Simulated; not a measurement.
# MnMg15O16, PBE: a self-consistent calculation at fixed positions

Program: an electronic-structure code (development build), plane waves with its own PAW datasets. The cell is a crystal's, with a point defect. It was generated, and needn't be a real material.

## Input

Lengths are in Å, energies in eV and positions fractional. Keys for the starting density, mixing and convergence are left out.

```yaml
crystal:
  lattice:
    - [-4.2507926, 4.2507926, 4.2507926]
    - [4.2507926, -4.2507926, 4.2507926]
    - [4.2507926, 4.2507926, -4.2507926]
  atoms:
    - { symbol: Mn, position: [0.0, 0.0, 0.0], spin: 3.0 }
    - { symbol: Mg, position: [0.0, 0.25, 0.75] }
    - { symbol: Mg, position: [0.0, 0.5, 0.5] }
    - { symbol: Mg, position: [0.0, 0.75, 0.25] }
    - { symbol: Mg, position: [0.25, 0.0, 0.75] }
    - { symbol: Mg, position: [0.25, 0.25, 0.5] }
    - { symbol: Mg, position: [0.25, 0.5, 0.25] }
    - { symbol: Mg, position: [0.25, 0.75, 0.0] }
    - { symbol: Mg, position: [0.5, 0.0, 0.5] }
    - { symbol: Mg, position: [0.5, 0.25, 0.25] }
    - { symbol: Mg, position: [0.5, 0.5, 0.0] }
    - { symbol: Mg, position: [0.5, 0.75, 0.75] }
    - { symbol: Mg, position: [0.75, 0.0, 0.25] }
    - { symbol: Mg, position: [0.75, 0.25, 0.0] }
    - { symbol: Mg, position: [0.75, 0.5, 0.75] }
    - { symbol: Mg, position: [0.75, 0.75, 0.5] }
    - { symbol: O, position: [0.5, 0.5, 0.5] }
    - { symbol: O, position: [0.5, 0.75, 0.25] }
    - { symbol: O, position: [0.5, 0.0, 0.0] }
    - { symbol: O, position: [0.5, 0.25, 0.75] }
    - { symbol: O, position: [0.75, 0.5, 0.25] }
    - { symbol: O, position: [0.75, 0.75, 0.0] }
    - { symbol: O, position: [0.75, 0.0, 0.75] }
    - { symbol: O, position: [0.75, 0.25, 0.5] }
    - { symbol: O, position: [0.0, 0.5, 0.0] }
    - { symbol: O, position: [0.0, 0.75, 0.75] }
    - { symbol: O, position: [0.0, 0.0, 0.5] }
    - { symbol: O, position: [0.0, 0.25, 0.25] }
    - { symbol: O, position: [0.25, 0.5, 0.75] }
    - { symbol: O, position: [0.25, 0.75, 0.5] }
    - { symbol: O, position: [0.25, 0.0, 0.25] }
    - { symbol: O, position: [0.25, 0.25, 0.0] }
kpoints:
  mp_grid: { grid: [3, 3, 3], shift: [0.5, 0.5, 0.5] }
magnetization:
  spin_polarized: true
scf:
  occupations: { method: gaussian, width: 0.0854 }
hamiltonian:
  pseudopotentials: { kind: paw }
  xc: pbe
basis:
  ecutwfc: 420
total_charge: 2
```

## Result

- Free energy: -41897.4210 eV per cell, -1309.2944 eV per atom (its zero depends on the PAW datasets)
- Energy extrapolated to zero smearing: -41897.4210 eV per cell
- Valence electrons: 259
- k-points at the start of the run: 4
- Spin: collinear

Electrons near each atom are the smooth valence density's integral over a sphere (radii in Å: Mn 1.40, Mg 1.40, O 0.95). The spheres may overlap, only waves up to 11 Å⁻¹ are summed, and the values aren't ionic charges. The spin moments are the program's own, from other spheres that don't overlap.

| Atom | Electrons | Spin moment, μB |
|---|---|---|
| Mn 1 | 14.34 | 2.81 |
| Mg 2 | 9.57 | 0.00 |
| Mg 3 | 9.53 | 0.00 |
| Mg 4 | 9.57 | 0.00 |
| Mg 5 | 9.57 | 0.00 |
| Mg 6 | 9.57 | 0.00 |
| Mg 7 | 9.57 | 0.00 |
| Mg 8 | 9.57 | 0.00 |
| Mg 9 | 9.53 | 0.00 |
| Mg 10 | 9.57 | 0.00 |
| Mg 11 | 9.53 | 0.00 |
| Mg 12 | 9.57 | 0.00 |
| Mg 13 | 9.57 | 0.00 |
| Mg 14 | 9.57 | 0.00 |
| Mg 15 | 9.57 | 0.00 |
| Mg 16 | 9.57 | 0.00 |
| O 17 | 5.75 | 0.00 |
| O 18 | 5.74 | -0.01 |
| O 19 | 5.75 | 0.00 |
| O 20 | 5.74 | -0.01 |
| O 21 | 5.74 | -0.01 |
| O 22 | 5.70 | -0.01 |
| O 23 | 5.70 | -0.01 |
| O 24 | 5.74 | -0.01 |
| O 25 | 5.75 | 0.00 |
| O 26 | 5.70 | -0.01 |
| O 27 | 5.75 | 0.00 |
| O 28 | 5.70 | -0.01 |
| O 29 | 5.74 | -0.01 |
| O 30 | 5.74 | -0.01 |
| O 31 | 5.70 | -0.01 |
| O 32 | 5.70 | -0.01 |

Long-wave Fourier components of the smooth valence density, as its integral over the cell times exp(-iG·r), in electrons:

| h k l | d, Å | Re | Im |
|---|---|---|---|
| 0 0 1 | 6.011 | 4.24 | 0.00 |
| 0 1 0 | 6.011 | 4.24 | 0.00 |
| 0 1 -1 | 6.011 | 4.24 | 0.00 |
| 1 0 0 | 6.011 | 4.24 | 0.00 |
| 1 0 -1 | 6.011 | 4.24 | 0.00 |
| 1 -1 0 | 6.011 | 4.24 | 0.00 |
| 1 1 -1 | 4.251 | 3.59 | 0.00 |
| 1 -1 1 | 4.251 | 3.59 | 0.00 |
| 1 -1 -1 | 4.251 | 3.59 | 0.00 |
| 2 -1 -1 | 3.471 | 3.65 | 0.00 |
| 0 1 1 | 3.471 | 3.65 | 0.00 |
| 0 1 -2 | 3.471 | 3.65 | 0.00 |
| 0 2 -1 | 3.471 | 3.65 | 0.00 |
| 1 0 1 | 3.471 | 3.65 | 0.00 |

This state isn't known to be the ground state.
